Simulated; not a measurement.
# HSnGaCa, PBEsol: a self-consistent calculation at fixed positions

Program: an electronic-structure code (development build), plane waves with its own PAW datasets. The cell is strained, with displaced atoms. It was generated, and needn't be a real material.

## Input

Lengths are in Å, energies in eV and positions fractional. Keys for the starting density, mixing and convergence are left out.

```yaml
crystal:
  lattice:
    - [2.209177, 3.893316, 0.038891]
    - [-2.1185, 3.840964, 0.003154]
    - [0.040486, 0.0275, 5.209397]
  atoms:
    - { symbol: H, position: [0.660359, 0.668912, 0.967882] }
    - { symbol: Sn, position: [0.404235, 0.275196, 0.461202] }
    - { symbol: Ga, position: [0.647, 0.672248, 0.622419] }
    - { symbol: Ca, position: [0.979535, 0.031439, 0.008356] }
kpoints:
  mp_grid: { grid: [5, 5, 4], shift: [0.0, 0.0, 0.0] }
magnetization:
  spin_polarized: false
scf:
  occupations: { method: cold, width: 0.0437 }
  lower_state_search: "off"
hamiltonian:
  pseudopotentials: { kind: paw }
  xc: pbesol
basis:
  ecutwfc: 420
```

## Result

- Free energy: -11503.4712 eV per cell, -2875.8678 eV per atom (its zero depends on the PAW datasets)
- Energy extrapolated to zero smearing: -11503.4711 eV per cell
- Valence electrons: 38
- k-points at the start of the run: 51
- Spin: not polarised

Electrons near each atom are the smooth valence density's integral over a sphere (radii in Å: H 0.66, Sn 1.40, Ga 1.40, Ca 1.40). The spheres may overlap, only waves up to 11 Å⁻¹ are summed, and the values aren't ionic charges.

| Atom | Electrons |
|---|---|
| H 1 | 0.62 |
| Sn 2 | 12.40 |
| Ga 3 | 12.18 |
| Ca 4 | 8.36 |

Long-wave Fourier components of the smooth valence density, as its integral over the cell times exp(-iG·r), in electrons:

| h k l | d, Å | Re | Im |
|---|---|---|---|
| 0 0 1 | 5.209 | -10.6 | 4.86 |
| 1 1 0 | 3.866 | -2.33 | -1.52 |
| 1 0 0 | 3.814 | -8.13 | 4.13 |
| 0 1 0 | 3.738 | -0.31 | -1.26 |
| 1 1 1 | 3.120 | 19.5 | -4.55 |
| 1 0 1 | 3.106 | 9.65 | -1.89 |
| 1 1 -1 | 3.089 | 3.83 | -0.15 |
| 1 0 -1 | 3.050 | 22.0 | 3.12 |
| 0 1 -1 | 3.049 | 17.3 | 4.60 |
| 0 1 1 | 3.025 | 1.70 | -1.44 |
| 0 0 2 | 2.604 | 12.0 | -5.33 |
| 2 1 0 | 2.238 | 17.2 | -1.14 |
| 1 2 0 | 2.192 | 17.3 | 0.95 |
| 1 1 2 | 2.171 | -7.42 | 5.07 |

This state isn't known to be the ground state.
